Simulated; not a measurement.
# GeIrMn, PBE: a self-consistent calculation at fixed positions

Program: an electronic-structure code (development build), plane waves with its own PAW datasets. The cell is a known structure type with other elements put in, then strained and with its atoms displaced. It was generated, and needn't be a real material.

## Input

Lengths are in Å, energies in eV and positions fractional. Keys for the starting density, mixing and convergence are left out.

```yaml
crystal:
  lattice:
    - [-0.00034, 2.854261, 2.843295]
    - [2.838681, -0.006627, 2.849581]
    - [2.854122, 2.875988, -0.022067]
  atoms:
    - { symbol: Ge, position: [0.968653, 0.029278, 0.002863] }
    - { symbol: Ir, position: [0.20248, 0.194208, 0.25818] }
    - { symbol: Mn, position: [0.517254, 0.492667, 0.525189] }
kpoints:
  mp_grid: { grid: [6, 6, 5], shift: [0.5, 0.0, 0.0] }
magnetization:
  spin_polarized: false
scf:
  occupations: { method: fermi_dirac }
  lower_state_search: "off"
hamiltonian:
  pseudopotentials: { kind: paw }
  xc: pbe
basis:
  ecutwfc: 420
```

## Result

- Free energy: -20127.7426 eV per cell, -6709.2475 eV per atom (its zero depends on the PAW datasets)
- Energy extrapolated to zero smearing: -20127.6481 eV per cell
- Valence electrons: 46
- k-points at the start of the run: 90
- Spin: not polarised

Electrons near each atom are the smooth valence density's integral over a sphere (radii in Å: Ge 1.40, Ir 1.40, Mn 1.40). The spheres may overlap, only waves up to 11 Å⁻¹ are summed, and the values aren't ionic charges.

| Atom | Electrons |
|---|---|
| Ge 1 | 13.59 |
| Ir 2 | 16.57 |
| Mn 3 | 14.91 |

Long-wave Fourier components of the smooth valence density, as its integral over the cell times exp(-iG·r), in electrons:

| h k l | d, Å | Re | Im |
|---|---|---|---|
| 0 0 1 | 3.322 | -1.24 | -9.33 |
| 0 1 0 | 3.298 | 2.77 | -12.5 |
| 1 0 0 | 3.289 | 2.25 | -7.13 |
| 1 1 1 | 3.288 | -6.71 | 11.3 |
| 1 0 1 | 2.868 | 9.77 | -3.38 |
| 1 1 0 | 2.857 | 11.9 | -6.29 |
| 0 1 1 | 2.846 | 10.1 | -5.83 |
| 0 1 -1 | 2.034 | 20.1 | 2.59 |
| 1 1 2 | 2.026 | 19.3 | 0.01 |
| 1 0 -1 | 2.022 | 20.2 | 3.92 |
| 1 -1 0 | 2.015 | 20.0 | 1.28 |
| 2 1 1 | 2.014 | 17.8 | 3.39 |
| 1 2 1 | 2.011 | 17.9 | 1.91 |
| 1 0 2 | 1.736 | -0.30 | 7.72 |

This state isn't known to be the ground state.
